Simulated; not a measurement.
# CuN, PBE +U: a self-consistent calculation at fixed positions

Program: an electronic-structure code (development build), plane waves with its own PAW datasets. The cell is a known structure type with other elements put in, at an estimated volume. It was generated, and needn't be a real material.

## Input

Lengths are in Å, energies in eV and positions fractional. Keys for the starting density, mixing and convergence are left out.

```yaml
crystal:
  lattice:
    - [0.0, 2.02906842, 2.02906842]
    - [2.02906842, 0.0, 2.02906842]
    - [2.02906842, 2.02906842, 0.0]
  atoms:
    - { symbol: Cu, position: [0.0, 0.0, 0.0], spin: 2.0 }
    - { symbol: "N", position: [0.5, 0.5, 0.5] }
kpoints:
  mp_grid: { grid: [8, 8, 8], shift: [0.0, 0.0, 0.0] }
magnetization:
  spin_polarized: true
scf:
  occupations: { method: fermi_dirac }
hamiltonian:
  pseudopotentials: { kind: paw }
  xc: pbe
  hubbard:
    projectors: all-electron-ortho-atomic
    sites: [{ species: Cu, l: d, u_eff: 5.76 }]
basis:
  ecutwfc: 420
```

## Result

- Free energy: -7005.4531 eV per cell, -3502.7265 eV per atom (its zero depends on the PAW datasets)
- Energy extrapolated to zero smearing: -7005.4267 eV per cell
- Valence electrons: 24
- k-points at the start of the run: 29
- Spin: collinear, with every site's spin moment under 0.01 μB

Electrons near each atom are the smooth valence density's integral over a sphere (radii in Å: Cu 1.40, N 1.02). The spheres may overlap, only waves up to 11 Å⁻¹ are summed, and the values aren't ionic charges.

| Atom | Electrons |
|---|---|
| Cu 1 | 19.29 |
| N 2 | 4.79 |

Eigenvalues of the Hubbard occupation matrices (spin up; spin down):

- Cu 1 3d: 0.87 0.87 0.99 0.99 0.99; 0.87 0.87 0.99 0.99 0.99

Long-wave Fourier components of the smooth valence density, as its integral over the cell times exp(-iG·r), in electrons:

| h k l | d, Å | Re | Im |
|---|---|---|---|
| 0 0 1 | 2.343 | 10.2 | 0.00 |
| 0 1 0 | 2.343 | 10.2 | 0.00 |
| 1 0 0 | 2.343 | 10.2 | 0.00 |
| 1 1 1 | 2.343 | 10.2 | 0.00 |
| 0 1 1 | 2.029 | 13.6 | 0.00 |
| 1 0 1 | 2.029 | 13.6 | 0.00 |
| 1 1 0 | 2.029 | 13.6 | 0.00 |
| 0 1 -1 | 1.435 | 9.03 | 0.00 |
| 1 0 -1 | 1.435 | 9.03 | 0.00 |
| 1 1 2 | 1.435 | 9.03 | 0.00 |
| 1 2 1 | 1.435 | 9.03 | 0.00 |
| 1 -1 0 | 1.435 | 9.03 | 0.00 |
| 2 1 1 | 1.435 | 9.03 | 0.00 |
| 1 1 -1 | 1.224 | 5.97 | 0.00 |

This state isn't known to be the ground state.
